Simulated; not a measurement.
# I4Pd4Pb2, a composed functional: a self-consistent calculation at fixed positions

Program: an electronic-structure code (development build), plane waves with its own PAW datasets. The cell is a known structure type with other elements put in, then strained and with its atoms displaced. It was generated, and needn't be a real material.

## Input

Lengths are in Å, energies in eV and positions fractional. Keys for the starting density, mixing and convergence are left out.

```yaml
crystal:
  lattice:
    - [8.46998, -0.036706, -0.036922]
    - [-0.036706, 8.524763, 0.016549]
    - [-0.017576, 0.007878, 3.986372]
  atoms:
    - { symbol: I, position: [0.182959, 0.661631, 0.516084] }
    - { symbol: I, position: [0.313214, 0.175042, 0.485049] }
    - { symbol: I, position: [0.795443, 0.328109, 0.52367] }
    - { symbol: I, position: [0.652914, 0.813053, 0.506435] }
    - { symbol: Pd, position: [0.347349, 0.861653, 0.976824] }
    - { symbol: Pd, position: [0.120965, 0.372636, 0.025274] }
    - { symbol: Pd, position: [0.599756, 0.090283, 0.964408] }
    - { symbol: Pd, position: [0.901398, 0.60444, 0.963308] }
    - { symbol: Pb, position: [0.982511, 0.986404, 0.969808] }
    - { symbol: Pb, position: [0.485698, 0.509774, 0.053237] }
kpoints:
  mp_grid: { grid: [2, 2, 5], shift: [0.5, 0.5, 0.0] }
magnetization:
  spin_polarized: false
scf:
  occupations: { method: fermi_dirac, width: 0.0873 }
  lower_state_search: "off"
hamiltonian:
  pseudopotentials: { kind: paw }
  xc: { exchange: { rpw86: 0.65, rpbe: 0.35 }, correlation: pbe }
basis:
  ecutwfc: 420
```

## Result

- Free energy: -82152.5260 eV per cell, -8215.2526 eV per atom (its zero depends on the PAW datasets)
- Energy extrapolated to zero smearing: -82152.4542 eV per cell
- Valence electrons: 168
- k-points at the start of the run: 10
- Spin: not polarised

Electrons near each atom are the smooth valence density's integral over a sphere (radii in Å: I 1.40, Pd 1.40, Pb 1.40). The spheres may overlap, only waves up to 11 Å⁻¹ are summed, and the values aren't ionic charges.

| Atom | Electrons |
|---|---|
| I 1 | 15.00 |
| I 2 | 14.99 |
| I 3 | 14.99 |
| I 4 | 15.00 |
| Pd 5 | 17.06 |
| Pd 6 | 17.03 |
| Pd 7 | 17.00 |
| Pd 8 | 17.02 |
| Pb 9 | 11.78 |
| Pb 10 | 11.79 |

Long-wave Fourier components of the smooth valence density, as its integral over the cell times exp(-iG·r), in electrons:

| h k l | d, Å | Re | Im |
|---|---|---|---|
| 0 1 0 | 8.524 | -2.51 | 3.83 |
| 1 0 0 | 8.470 | -1.62 | -6.37 |
| 1 -1 0 | 6.034 | -25.4 | 2.39 |
| 1 1 0 | 5.982 | -21.3 | -0.42 |
| 0 2 0 | 4.262 | -3.06 | 0.07 |
| 2 0 0 | 4.235 | -8.49 | -2.52 |
| 0 0 1 | 3.986 | 23.7 | 7.21 |
| 1 -2 0 | 3.821 | 2.95 | 4.41 |
| 2 -1 0 | 3.806 | 3.35 | -5.39 |
| 1 2 0 | 3.794 | 2.30 | 7.12 |
| 2 1 0 | 3.780 | -3.23 | 1.67 |
| 1 0 -1 | 3.619 | 11.2 | -6.93 |
| 0 1 1 | 3.616 | -1.98 | 8.30 |
| 0 1 -1 | 3.606 | 6.19 | -2.80 |

This state isn't known to be the ground state.
